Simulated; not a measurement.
# Sc2Au2, r2SCAN: a self-consistent calculation at fixed positions

Program: an electronic-structure code (development build), plane waves with its own PAW datasets. The cell is strained, with displaced atoms. It was generated, and needn't be a real material.

## Input

Lengths are in Å, energies in eV and positions fractional. Keys for the starting density, mixing and convergence are left out.

```yaml
crystal:
  lattice:
    - [6.905006, -0.010921, -0.01915]
    - [-0.005461, 3.444679, 0.008039]
    - [-0.009575, 0.008039, 3.453667]
  atoms:
    - { symbol: Sc, position: [0.240521, 0.516881, 0.519066] }
    - { symbol: Sc, position: [0.753446, 0.49253, 0.50315] }
    - { symbol: Au, position: [0.988523, 0.989815, 0.998136] }
    - { symbol: Au, position: [0.497272, 0.997385, 0.016678] }
kpoints:
  mp_grid: { grid: [3, 5, 5], shift: [0.0, 0.5, 0.0] }
magnetization:
  spin_polarized: false
scf:
  occupations: { method: fermi_dirac }
  lower_state_search: "off"
hamiltonian:
  pseudopotentials: { kind: paw }
  xc: r2scan
basis:
  ecutwfc: 500
```

## Result

- Free energy: -30611.5559 eV per cell, -7652.8890 eV per atom (its zero depends on the PAW datasets)
- Energy extrapolated to zero smearing: -30611.5064 eV per cell
- Valence electrons: 60
- k-points at the start of the run: 38
- Spin: not polarised

Electrons near each atom are the smooth valence density's integral over a sphere (radii in Å: Sc 1.40, Au 1.40). The spheres may overlap, only waves up to 11 Å⁻¹ are summed, and the values aren't ionic charges.

| Atom | Electrons |
|---|---|
| Sc 1 | 9.36 |
| Sc 2 | 9.40 |
| Au 3 | 17.94 |
| Au 4 | 17.89 |

Long-wave Fourier components of the smooth valence density, as its integral over the cell times exp(-iG·r), in electrons:

| h k l | d, Å | Re | Im |
|---|---|---|---|
| 1 0 0 | 6.905 | 0.73 | 0.97 |
| 0 0 1 | 3.454 | 12.3 | -0.24 |
| 2 0 0 | 3.453 | 12.3 | 1.83 |
| 0 1 0 | 3.445 | 12.4 | 1.48 |
| 1 0 -1 | 3.096 | -1.09 | -0.87 |
| 1 -1 0 | 3.086 | -1.50 | 0.00 |
| 1 0 1 | 3.082 | 0.12 | 2.05 |
| 1 1 0 | 3.079 | 0.34 | 1.22 |
| 2 0 -1 | 2.448 | 28.8 | 3.65 |
| 0 1 1 | 2.445 | 28.9 | -1.13 |
| 2 -1 0 | 2.442 | 28.9 | 1.60 |
| 2 0 1 | 2.435 | 28.8 | 0.47 |
| 2 1 0 | 2.435 | 28.7 | 2.50 |
| 0 1 -1 | 2.433 | 28.8 | 2.03 |

This state isn't known to be the ground state.
